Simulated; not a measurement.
# MnSb2O6, a composed functional: a self-consistent calculation at fixed positions

Program: an electronic-structure code (development build), plane waves with its own PAW datasets. The cell matches entry 4342220 of the Crystallography Open Database, at 0.987 times its volume per atom.

## Input

Lengths are in Å, energies in eV and positions fractional. Keys for the starting density, mixing and convergence are left out.

```yaml
crystal:
  lattice:
    - [5.184617, 0.0, 0.0]
    - [-2.592304, 4.490008, 0.0]
    - [0.0, 0.0, 4.643171]
  atoms:
    - { symbol: Mn, position: [0.0, 0.0, 0.0] }
    - { symbol: Sb, position: [0.33333, 0.66667, 0.5] }
    - { symbol: Sb, position: [0.66667, 0.33333, 0.5] }
    - { symbol: O, position: [0.3565, 0.0, 0.2677] }
    - { symbol: O, position: [0.0, 0.3565, 0.2677] }
    - { symbol: O, position: [0.6435, 0.6435, 0.2677] }
    - { symbol: O, position: [0.0, 0.6435, 0.7323] }
    - { symbol: O, position: [0.6435, 0.0, 0.7323] }
    - { symbol: O, position: [0.3565, 0.3565, 0.7323] }
kpoints:
  mp_grid: { grid: [4, 4, 4], shift: [0.0, 0.0, 0.5] }
magnetization:
  spin_polarized: false
scf:
  occupations: { method: fermi_dirac, width: 0.0789 }
  lower_state_search: "off"
hamiltonian:
  pseudopotentials: { kind: paw }
  xc:
    exchange: { pbe: { weight: 1.0, kappa: 0.987, mu: 0.1416 } }
    correlation: lyp
basis:
  ecutwfc: 420
```

## Result

- Free energy: -20064.9385 eV per cell, -2229.4376 eV per atom (its zero depends on the PAW datasets)
- Energy extrapolated to zero smearing: -20064.8425 eV per cell
- Valence electrons: 81
- k-points at the start of the run: 10
- Spin: not polarised

Electrons near each atom are the smooth valence density's integral over a sphere (radii in Å: Mn 1.40, Sb 1.40, O 0.95). The spheres may overlap, only waves up to 11 Å⁻¹ are summed, and the values aren't ionic charges.

| Atom | Electrons |
|---|---|
| Mn 1 | 14.03 |
| Sb 2 | 14.01 |
| Sb 3 | 14.01 |
| O 4 | 5.75 |
| O 5 | 5.75 |
| O 6 | 5.75 |
| O 7 | 5.75 |
| O 8 | 5.75 |
| O 9 | 5.75 |

Long-wave Fourier components of the smooth valence density, as its integral over the cell times exp(-iG·r), in electrons:

| h k l | d, Å | Re | Im |
|---|---|---|---|
| 0 0 1 | 4.643 | -13.7 | 0.00 |
| 1 0 0 | 4.490 | -1.36 | 0.00 |
| 1 -1 0 | 4.490 | -1.36 | 0.00 |
| 0 1 0 | 4.490 | -1.36 | 0.00 |
| 1 0 1 | 3.228 | 20.1 | 0.00 |
| 1 0 -1 | 3.228 | 20.1 | 0.00 |
| 1 -1 1 | 3.228 | 20.1 | 0.00 |
| 1 -1 -1 | 3.228 | 20.1 | 0.00 |
| 0 1 1 | 3.228 | 20.1 | 0.00 |
| 0 1 -1 | 3.228 | 20.1 | 0.00 |
| 2 -1 0 | 2.592 | 13.0 | 0.00 |
| 1 1 0 | 2.592 | 13.0 | 0.00 |
| 1 -2 0 | 2.592 | 13.0 | 0.00 |
| 0 0 2 | 2.322 | 1.75 | 0.00 |

This state isn't known to be the ground state.
